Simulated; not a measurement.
# Sr4O4, PBE: a self-consistent calculation at fixed positions

Program: an electronic-structure code (development build), plane waves with its own PAW datasets. The cell is strained, with displaced atoms. It was generated, and needn't be a real material.

## Input

Lengths are in Å, energies in eV and positions fractional. Keys for the starting density, mixing and convergence are left out.

```yaml
crystal:
  lattice:
    - [-5.011426, -0.015616, -0.074653]
    - [0.074653, -0.028102, 5.10836]
    - [2.558656, 5.14501, 2.563404]
  atoms:
    - { symbol: Sr, position: [0.002669, 0.997298, 0.99923] }
    - { symbol: Sr, position: [0.495459, 0.506445, 0.988191] }
    - { symbol: Sr, position: [0.752715, 0.758034, 0.493771] }
    - { symbol: Sr, position: [0.240118, 0.241361, 0.497908] }
    - { symbol: O, position: [0.767256, 0.25565, 0.500474] }
    - { symbol: O, position: [0.244725, 0.755072, 0.49793] }
    - { symbol: O, position: [0.991901, 0.498171, 0.000609] }
    - { symbol: O, position: [0.504603, 0.991922, 0.993673] }
kpoints:
  mp_grid: { grid: [4, 4, 4], shift: [0.0, 0.5, 0.5] }
magnetization:
  spin_polarized: false
scf:
  occupations: { method: fermi_dirac }
  lower_state_search: "off"
hamiltonian:
  pseudopotentials: { kind: paw }
  xc: pbe
basis:
  ecutwfc: 420
```

## Result

- Free energy: -16458.2302 eV per cell, -2057.2788 eV per atom (its zero depends on the PAW datasets)
- Energy extrapolated to zero smearing: -16458.2302 eV per cell
- Valence electrons: 64
- k-points at the start of the run: 32
- Spin: not polarised

Electrons near each atom are the smooth valence density's integral over a sphere (radii in Å: Sr 1.40, O 0.95). The spheres may overlap, only waves up to 11 Å⁻¹ are summed, and the values aren't ionic charges.

| Atom | Electrons |
|---|---|
| Sr 1 | 8.19 |
| Sr 2 | 8.19 |
| Sr 3 | 8.18 |
| Sr 4 | 8.21 |
| O 5 | 5.65 |
| O 6 | 5.66 |
| O 7 | 5.65 |
| O 8 | 5.65 |

Long-wave Fourier components of the smooth valence density, as its integral over the cell times exp(-iG·r), in electrons:

| h k l | d, Å | Re | Im |
|---|---|---|---|
| 0 0 1 | 5.151 | -0.02 | 0.34 |
| 0 1 0 | 4.596 | 0.69 | 0.60 |
| 0 1 1 | 4.555 | -0.45 | 0.38 |
| 1 0 -1 | 4.517 | -1.40 | 0.89 |
| 1 0 0 | 4.494 | 1.32 | 0.12 |
| 1 -1 -1 | 3.630 | 0.02 | 0.12 |
| 1 1 0 | 3.524 | 0.01 | -1.49 |
| 1 -1 0 | 2.972 | 0.23 | 0.57 |
| 1 -1 -2 | 2.963 | 0.23 | -0.22 |
| 1 1 -1 | 2.925 | 0.08 | 0.04 |
| 1 1 1 | 2.892 | 0.02 | 0.81 |
| 0 1 -1 | 2.864 | -0.61 | 0.55 |
| 1 0 -2 | 2.841 | 1.10 | 1.09 |
| 0 1 2 | 2.835 | 0.07 | 0.21 |

This state isn't known to be the ground state.
